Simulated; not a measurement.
# Lu2I2O, a composed functional +U: a self-consistent calculation at fixed positions

Program: an electronic-structure code (development build), plane waves with its own PAW datasets. The cell is a crystal's, with a point defect. It was generated, and needn't be a real material.

## Input

Lengths are in Å, energies in eV and positions fractional. Keys for the starting density, mixing and convergence are left out.

```yaml
crystal:
  lattice:
    - [3.950831, 0.041158, 0.092984]
    - [0.041158, 3.908019, 0.007508]
    - [0.22144, 0.01788, 8.888834]
  atoms:
    - { symbol: Lu, position: [0.732444, 0.758533, 0.383761] }
    - { symbol: Lu, position: [0.235453, 0.224863, 0.606397] }
    - { symbol: I, position: [0.247583, 0.244322, 0.198079] }
    - { symbol: I, position: [0.801791, 0.661907, 0.797353] }
    - { symbol: O, position: [0.78613, 0.245138, 0.534075] }
kpoints:
  mp_grid: { grid: [5, 5, 2], shift: [0.5, 0.5, 0.0] }
magnetization:
  spin_polarized: false
scf:
  occupations: { method: cold, width: 0.0849 }
  lower_state_search: "off"
hamiltonian:
  pseudopotentials: { kind: paw }
  xc: { exchange: r2scan, correlation: pbe }
  hubbard:
    projectors: all-electron-ortho-atomic
    sites:
      - { species: I, l: p, u_eff: 2.89 }
      - { species: O, l: p, u_eff: 6.91 }
basis:
  ecutwfc: 500
```

## Result

- Free energy: -45109.2487 eV per cell, -9021.8497 eV per atom (its zero depends on the PAW datasets)
- Energy extrapolated to zero smearing: -45109.2487 eV per cell
- Valence electrons: 90
- k-points at the start of the run: 26
- Spin: not polarised

Electrons near each atom are the smooth valence density's integral over a sphere (radii in Å: Lu 1.40, I 1.40, O 0.95). The spheres may overlap, only waves up to 11 Å⁻¹ are summed, and the values aren't ionic charges.

| Atom | Electrons |
|---|---|
| Lu 1 | 22.70 |
| Lu 2 | 23.12 |
| I 3 | 15.21 |
| I 4 | 15.25 |
| O 5 | 5.95 |

Eigenvalues of the Hubbard occupation matrices (for one spin):

- I 3 5p: 0.88 0.89 0.90
- I 4 5p: 0.89 0.90 0.92
- O 5 2p: 0.84 0.85 0.87

Long-wave Fourier components of the smooth valence density, as its integral over the cell times exp(-iG·r), in electrons:

| h k l | d, Å | Re | Im |
|---|---|---|---|
| 0 0 1 | 8.881 | -32.1 | 0.37 |
| 0 0 2 | 4.441 | -9.05 | -2.37 |
| 1 0 0 | 3.947 | 5.02 | 4.19 |
| 0 1 0 | 3.907 | -1.80 | -6.61 |
| 1 0 1 | 3.673 | 1.36 | 1.85 |
| 0 1 1 | 3.581 | -0.36 | -0.57 |
| 0 1 -1 | 3.572 | -9.40 | 9.64 |
| 1 0 -1 | 3.543 | -1.05 | -10.3 |
| 1 0 2 | 3.023 | -45.2 | -0.12 |
| 0 0 3 | 2.960 | -2.74 | 3.69 |
| 0 1 2 | 2.938 | -41.0 | -9.98 |
| 0 1 -2 | 2.929 | 50.7 | -0.23 |
| 1 0 -2 | 2.881 | 40.4 | 3.93 |
| 1 1 0 | 2.806 | -46.6 | -8.49 |

This state isn't known to be the ground state.
